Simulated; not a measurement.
# Ag2SnLi, PBE0: a self-consistent calculation at fixed positions

Program: an electronic-structure code (development build), plane waves with its own PAW datasets. The cell is strained, with displaced atoms. It was generated, and needn't be a real material.

## Input

Lengths are in Å, energies in eV and positions fractional. Keys for the starting density, mixing and convergence are left out.

```yaml
crystal:
  lattice:
    - [0.008085, 3.247019, 3.255824]
    - [3.212118, 0.02667, 3.237238]
    - [3.240641, 3.256956, -0.001853]
  atoms:
    - { symbol: Ag, position: [0.23864, 0.256898, 0.259014] }
    - { symbol: Ag, position: [0.738854, 0.755706, 0.754289] }
    - { symbol: Sn, position: [0.502963, 0.523539, 0.477297] }
    - { symbol: Li, position: [0.995227, 0.001613, 0.990414] }
kpoints:
  mp_grid: { grid: [3, 3, 3], shift: [0, 0, 0] }
magnetization:
  spin_polarized: false
scf:
  occupations: { method: fermi_dirac }
hamiltonian:
  pseudopotentials: { kind: paw }
  xc: pbe0
basis:
  ecutwfc: 420
```

## Result

The hybrid ran on the mesh above. Its free energy and density were then corrected to a 5×5×5 mesh, by adding the change that a PBE run showed between the two meshes.

- Free energy: -21419.5914 eV per cell, -5354.8978 eV per atom (its zero depends on the PAW datasets)
- Valence electrons: 55
- k-points at the start of the run: 14
- Spin: not polarised

Electrons near each atom are the smooth valence density's integral over a sphere (radii in Å: Ag 1.40, Sn 1.40, Li 1.40). The spheres may overlap, only waves up to 11 Å⁻¹ are summed, and the values aren't ionic charges.

| Atom | Electrons |
|---|---|
| Ag 1 | 18.18 |
| Ag 2 | 18.18 |
| Sn 3 | 12.40 |
| Li 4 | 2.80 |

Long-wave Fourier components of the smooth valence density, as the integral over the cell of the density times exp(-iG·r), in electrons:

| h k l | d, Å | Re | Im |
|---|---|---|---|
| 0 0 1 | 3.752 | -7.88 | -1.22 |
| 1 1 1 | 3.749 | -7.02 | 0.40 |
| 1 0 0 | 3.737 | -7.51 | 0.24 |
| 0 1 0 | 3.708 | -7.50 | 1.40 |
| 1 1 0 | 3.247 | -16.1 | -2.25 |
| 1 0 1 | 3.239 | -16.1 | 0.49 |
| 0 1 1 | 3.222 | -15.9 | 2.22 |
| 2 1 1 | 2.299 | 27.6 | 1.10 |
| 1 1 2 | 2.297 | 27.4 | -0.10 |
| 1 0 -1 | 2.295 | 27.3 | 1.19 |
| 0 1 -1 | 2.287 | 27.2 | -1.84 |
| 1 2 1 | 2.280 | 27.2 | -1.92 |
| 1 -1 0 | 2.271 | 27.1 | 3.01 |
| 2 1 0 | 1.960 | -3.47 | 1.02 |

This state isn't known to be the ground state.
